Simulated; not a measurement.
# CdAs2Pt6, a composed functional: a self-consistent calculation at fixed positions

Program: an electronic-structure code (development build), plane waves with its own PAW datasets. The cell is a known structure type with other elements put in, at an estimated volume. It was generated, and needn't be a real material.

## Input

Lengths are in Å, energies in eV and positions fractional. Keys for the starting density, mixing and convergence are left out.

```yaml
crystal:
  lattice:
    - [5.345658, 0.0, 0.0]
    - [-2.672829, 4.629478, 0.0]
    - [0.0, 0.0, 5.38896]
  atoms:
    - { symbol: Cd, position: [0.0, 0.0, 0.0] }
    - { symbol: As, position: [0.33333, 0.66667, 0.5] }
    - { symbol: As, position: [0.66667, 0.33333, 0.5] }
    - { symbol: Pt, position: [0.6243, 0.0, 0.2913] }
    - { symbol: Pt, position: [0.0, 0.6243, 0.2913] }
    - { symbol: Pt, position: [0.3757, 0.3757, 0.2913] }
    - { symbol: Pt, position: [0.0, 0.3757, 0.7087] }
    - { symbol: Pt, position: [0.3757, 0.0, 0.7087] }
    - { symbol: Pt, position: [0.6243, 0.6243, 0.7087] }
kpoints:
  mp_grid: { grid: [4, 4, 4], shift: [0.0, 0.0, 0.0] }
magnetization:
  spin_polarized: false
scf:
  occupations: { method: fermi_dirac }
  lower_state_search: "off"
hamiltonian:
  pseudopotentials: { kind: paw }
  xc:
    exchange: { pbe: { weight: 1.0, kappa: 0.883, mu: 0.2578 } }
    correlation: pbesol
basis:
  ecutwfc: 420
```

## Result

- Free energy: -93638.3868 eV per cell, -10404.2652 eV per atom (its zero depends on the PAW datasets)
- Energy extrapolated to zero smearing: -93638.3584 eV per cell
- Valence electrons: 158
- k-points at the start of the run: 13
- Spin: not polarised

Electrons near each atom are the smooth valence density's integral over a sphere (radii in Å: Cd 1.40, As 1.40, Pt 1.40). The spheres may overlap, only waves up to 11 Å⁻¹ are summed, and the values aren't ionic charges.

| Atom | Electrons |
|---|---|
| Cd 1 | 19.36 |
| As 2 | 19.16 |
| As 3 | 19.16 |
| Pt 4 | 18.05 |
| Pt 5 | 18.05 |
| Pt 6 | 18.05 |
| Pt 7 | 18.05 |
| Pt 8 | 18.05 |
| Pt 9 | 18.05 |

Long-wave Fourier components of the smooth valence density, as its integral over the cell times exp(-iG·r), in electrons:

| h k l | d, Å | Re | Im |
|---|---|---|---|
| 0 0 1 | 5.389 | -32.0 | 0.00 |
| 1 0 0 | 4.630 | -7.84 | 0.00 |
| 1 -1 0 | 4.630 | -7.84 | 0.00 |
| 0 1 0 | 4.630 | -7.84 | 0.00 |
| 1 0 1 | 3.512 | 28.4 | 0.00 |
| 1 0 -1 | 3.512 | 28.4 | 0.00 |
| 1 -1 1 | 3.512 | 28.4 | 0.00 |
| 1 -1 -1 | 3.512 | 28.4 | 0.00 |
| 0 1 1 | 3.512 | 28.4 | 0.00 |
| 0 1 -1 | 3.512 | 28.4 | 0.00 |
| 0 0 2 | 2.695 | -19.5 | 0.00 |
| 2 -1 0 | 2.673 | 3.60 | 0.00 |
| 1 1 0 | 2.673 | 3.60 | 0.00 |
| 1 -2 0 | 2.673 | 3.60 | 0.00 |

This state isn't known to be the ground state.
